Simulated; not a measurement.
# CrFe, PBE: a self-consistent calculation at fixed positions

Program: an electronic-structure code (development build), plane waves with its own PAW datasets. The cell is a known structure type with other elements put in, at an estimated volume. It was generated, and needn't be a real material.

## Input

Lengths are in Å, energies in eV and positions fractional. Keys for the starting density, mixing and convergence are left out.

```yaml
crystal:
  lattice:
    - [2.886708, 0.0, 0.0]
    - [0.0, 2.886708, 0.0]
    - [0.0, 0.0, 2.886708]
  atoms:
    - { symbol: Cr, position: [0.0, 0.0, 0.0], spin: 3, spin_axis: [0.44721, 0.0, 0.89443] }
    - { symbol: Fe, position: [0.5, 0.5, 0.5], spin: 4, spin_axis: [0.44721, 0.0, -0.89443] }
kpoints:
  mp_grid: { grid: [6, 6, 6], shift: [0.0, 0.0, 0.0] }
magnetization:
  noncollinear: true
  spin_orbit: false
scf:
  occupations: { method: fermi_dirac }
hamiltonian:
  pseudopotentials: { kind: paw }
  xc: pbe
basis:
  ecutwfc: 420
```

## Result

- Free energy: -7857.8711 eV per cell, -3928.9355 eV per atom (its zero depends on the PAW datasets)
- Energy extrapolated to zero smearing: -7857.8231 eV per cell
- Valence electrons: 30
- k-points at the start of the run: 20
- Spin: spinor wavefunctions
- Total spin moment of the cell: about (1.2, 0.0, -1.5) μB

Electrons near each atom are the smooth valence density's integral over a sphere (radii in Å: Cr 1.40, Fe 1.40). The spheres may overlap, only waves up to 11 Å⁻¹ are summed, and the values aren't ionic charges. The spin moments are the program's own, under a smooth weight round each atom that overlaps its neighbours', so an atom can show some of a neighbour's spin and they needn't add up to the total.

| Atom | Electrons | Spin moment (x, y, z), μB |
|---|---|---|
| Cr 1 | 13.68 | 0.04, 0.00, -0.04 |
| Fe 2 | 15.99 | 1.15, 0.00, -1.42 |

Long-wave Fourier components of the smooth valence density, as the integral over the cell of the density times exp(-iG·r), in electrons:

| h k l | d, Å | Re | Im |
|---|---|---|---|
| 0 0 1 | 2.887 | -2.05 | 0.00 |
| 0 1 0 | 2.887 | -2.05 | 0.00 |
| 1 0 0 | 2.887 | -2.05 | 0.00 |
| 0 1 1 | 2.041 | 15.2 | 0.00 |
| 0 1 -1 | 2.041 | 15.2 | 0.00 |
| 1 0 1 | 2.041 | 15.2 | 0.00 |
| 1 0 -1 | 2.041 | 15.2 | 0.00 |
| 1 1 0 | 2.041 | 15.2 | 0.00 |
| 1 -1 0 | 2.041 | 15.2 | 0.00 |
| 1 1 1 | 1.667 | -1.59 | 0.00 |
| 1 1 -1 | 1.667 | -1.59 | 0.00 |
| 1 -1 1 | 1.667 | -1.59 | 0.00 |
| 1 -1 -1 | 1.667 | -1.59 | 0.00 |
| 0 0 2 | 1.443 | 9.72 | 0.00 |

This state isn't known to be the ground state.
